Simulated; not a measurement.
# TbGe6Mn6, PBE: a self-consistent calculation at fixed positions

Program: an electronic-structure code (development build), plane waves with its own PAW datasets. The cell is a known structure type with other elements put in, then strained and with its atoms displaced. It was generated, and needn't be a real material.

## Input

Lengths are in Å, energies in eV and positions fractional. Keys for the starting density, mixing and convergence are left out.

```yaml
crystal:
  lattice:
    - [2.602618, 4.507352, 0.000358]
    - [-2.604194, 4.508262, -0.000801]
    - [0.00189, -0.000418, 8.493882]
  atoms:
    - { symbol: Tb, position: [0.983602, 0.044952, 0.982568] }
    - { symbol: Ge, position: [0.357942, 0.31143, 0.487633] }
    - { symbol: Ge, position: [0.70851, 0.662051, 0.532508] }
    - { symbol: Ge, position: [0.331941, 0.341996, 0.044177] }
    - { symbol: Ge, position: [0.672053, 0.672917, 0.975975] }
    - { symbol: Ge, position: [0.002327, 0.973445, 0.679394] }
    - { symbol: Ge, position: [0.028407, 0.968145, 0.348779] }
    - { symbol: Mn, position: [0.473233, 0.552384, 0.749033] }
    - { symbol: Mn, position: [0.462392, 0.008683, 0.743805] }
    - { symbol: Mn, position: [0.035306, 0.425494, 0.774825] }
    - { symbol: Mn, position: [0.010338, 0.50574, 0.208259] }
    - { symbol: Mn, position: [0.53599, 0.919356, 0.229526] }
    - { symbol: Mn, position: [0.520303, 0.525187, 0.265165] }
kpoints:
  mp_grid: { grid: [4, 4, 2], shift: [0.0, 0.0, 0.0] }
magnetization:
  spin_polarized: false
scf:
  occupations: { method: fermi_dirac }
  lower_state_search: "off"
hamiltonian:
  pseudopotentials: { kind: paw }
  xc: pbe
basis:
  ecutwfc: 420
```

## Result

- Free energy: -59100.2240 eV per cell, -4546.1711 eV per atom (its zero depends on the PAW datasets)
- Energy extrapolated to zero smearing: -59099.6163 eV per cell
- Valence electrons: 193
- k-points at the start of the run: 20
- Spin: not polarised

Electrons near each atom are the smooth valence density's integral over a sphere (radii in Å: Tb 1.40, Ge 1.40, Mn 1.40). The spheres may overlap, only waves up to 11 Å⁻¹ are summed, and the values aren't ionic charges.

| Atom | Electrons |
|---|---|
| Tb 1 | 17.10 |
| Ge 2 | 12.83 |
| Ge 3 | 13.01 |
| Ge 4 | 13.58 |
| Ge 5 | 13.38 |
| Ge 6 | 13.10 |
| Ge 7 | 12.85 |
| Mn 8 | 14.82 |
| Mn 9 | 14.99 |
| Mn 10 | 14.91 |
| Mn 11 | 15.11 |
| Mn 12 | 14.95 |
| Mn 13 | 14.90 |

Long-wave Fourier components of the smooth valence density, as the integral over the cell of the density times exp(-iG·r), in electrons:

| h k l | d, Å | Re | Im |
|---|---|---|---|
| 0 0 1 | 8.494 | 9.60 | 3.62 |
| 0 1 0 | 4.510 | -9.75 | 6.04 |
| 1 0 0 | 4.508 | -8.15 | -2.62 |
| 1 1 0 | 4.508 | -12.5 | -11.5 |
| 0 0 2 | 4.247 | -25.8 | -4.64 |
| 0 1 -1 | 3.984 | -5.58 | -10.0 |
| 1 0 1 | 3.983 | 9.54 | 4.14 |
| 0 1 1 | 3.982 | 2.59 | 1.23 |
| 1 1 -1 | 3.982 | -9.88 | -6.68 |
| 1 1 1 | 3.982 | 4.05 | -3.04 |
| 1 0 -1 | 3.982 | 4.84 | -2.42 |
| 0 1 -2 | 3.092 | 3.02 | -14.7 |
| 1 0 2 | 3.092 | 6.96 | 12.3 |
| 1 1 -2 | 3.091 | -4.47 | -4.98 |

This state isn't known to be the ground state. Spin polarisation was switched off, and a magnetic state may lie much lower.
